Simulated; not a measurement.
# Ti2Cl4, PBEsol +U: a self-consistent calculation at fixed positions

Program: an electronic-structure code (development build), plane waves with its own PAW datasets. The cell is a known structure type with other elements put in, at an estimated volume. It was generated, and needn't be a real material.

## Input

Lengths are in Å, energies in eV and positions fractional. Keys for the starting density, mixing and convergence are left out.

```yaml
crystal:
  lattice:
    - [6.08482257, 0.0, 0.0]
    - [0.0, 6.08482257, 0.0]
    - [0.0, 0.0, 3.99986832]
  atoms:
    - { symbol: Ti, position: [0.0, 0.0, 0.0], spin: 2.0 }
    - { symbol: Ti, position: [0.5, 0.5, 0.5], spin: 2.0 }
    - { symbol: Cl, position: [0.304, 0.304, 0.0] }
    - { symbol: Cl, position: [0.696, 0.696, 0.0] }
    - { symbol: Cl, position: [0.804, 0.196, 0.5] }
    - { symbol: Cl, position: [0.196, 0.804, 0.5] }
kpoints:
  mp_grid: { grid: [3, 3, 5], shift: [0.5, 0.5, 0.5] }
magnetization:
  spin_polarized: true
scf:
  occupations: { method: fermi_dirac }
hamiltonian:
  pseudopotentials: { kind: paw }
  xc: pbesol
  hubbard:
    projectors: all-electron-ortho-atomic
    sites: [{ species: Ti, l: d, u_eff: 2.51 }]
basis:
  ecutwfc: 420
```

## Result

- Free energy: -9196.6953 eV per cell, -1532.7825 eV per atom (its zero depends on the PAW datasets)
- Energy extrapolated to zero smearing: -9196.6952 eV per cell
- Valence electrons: 52
- k-points at the start of the run: 9
- Spin: collinear
- Total spin moment of the cell: about 4.0 μB

Electrons near each atom are the smooth valence density's integral over a sphere (radii in Å: Ti 1.40, Cl 1.28). The spheres may overlap, only waves up to 11 Å⁻¹ are summed, and the values aren't ionic charges. The spin moments are the program's own, from other spheres that don't overlap.

| Atom | Electrons | Spin moment, μB |
|---|---|---|
| Ti 1 | 10.58 | 1.60 |
| Ti 2 | 10.58 | 1.60 |
| Cl 3 | 6.24 | -0.01 |
| Cl 4 | 6.24 | -0.01 |
| Cl 5 | 6.24 | -0.01 |
| Cl 6 | 6.24 | -0.01 |

Long-wave Fourier components of the smooth valence density, as its integral over the cell times exp(-iG·r), in electrons:

| h k l | d, Å | Re | Im |
|---|---|---|---|
| 1 1 0 | 4.303 | 20.2 | 0.00 |
| 1 -1 0 | 4.303 | 20.2 | 0.00 |
| 0 1 1 | 3.342 | 10.2 | 0.00 |
| 0 1 -1 | 3.342 | 10.2 | 0.00 |
| 1 0 1 | 3.342 | 10.2 | 0.00 |
| 1 0 -1 | 3.342 | 10.2 | 0.00 |
| 0 2 0 | 3.042 | 3.73 | 0.00 |
| 2 0 0 | 3.042 | 3.73 | 0.00 |
| 1 1 1 | 2.929 | -12.0 | 0.00 |
| 1 1 -1 | 2.929 | -12.0 | 0.00 |
| 1 -1 1 | 2.929 | 12.0 | 0.00 |
| 1 -1 -1 | 2.929 | 12.0 | 0.00 |
| 1 2 0 | 2.721 | 7.13 | 0.00 |
| 1 -2 0 | 2.721 | -7.13 | 0.00 |

This state isn't known to be the ground state.
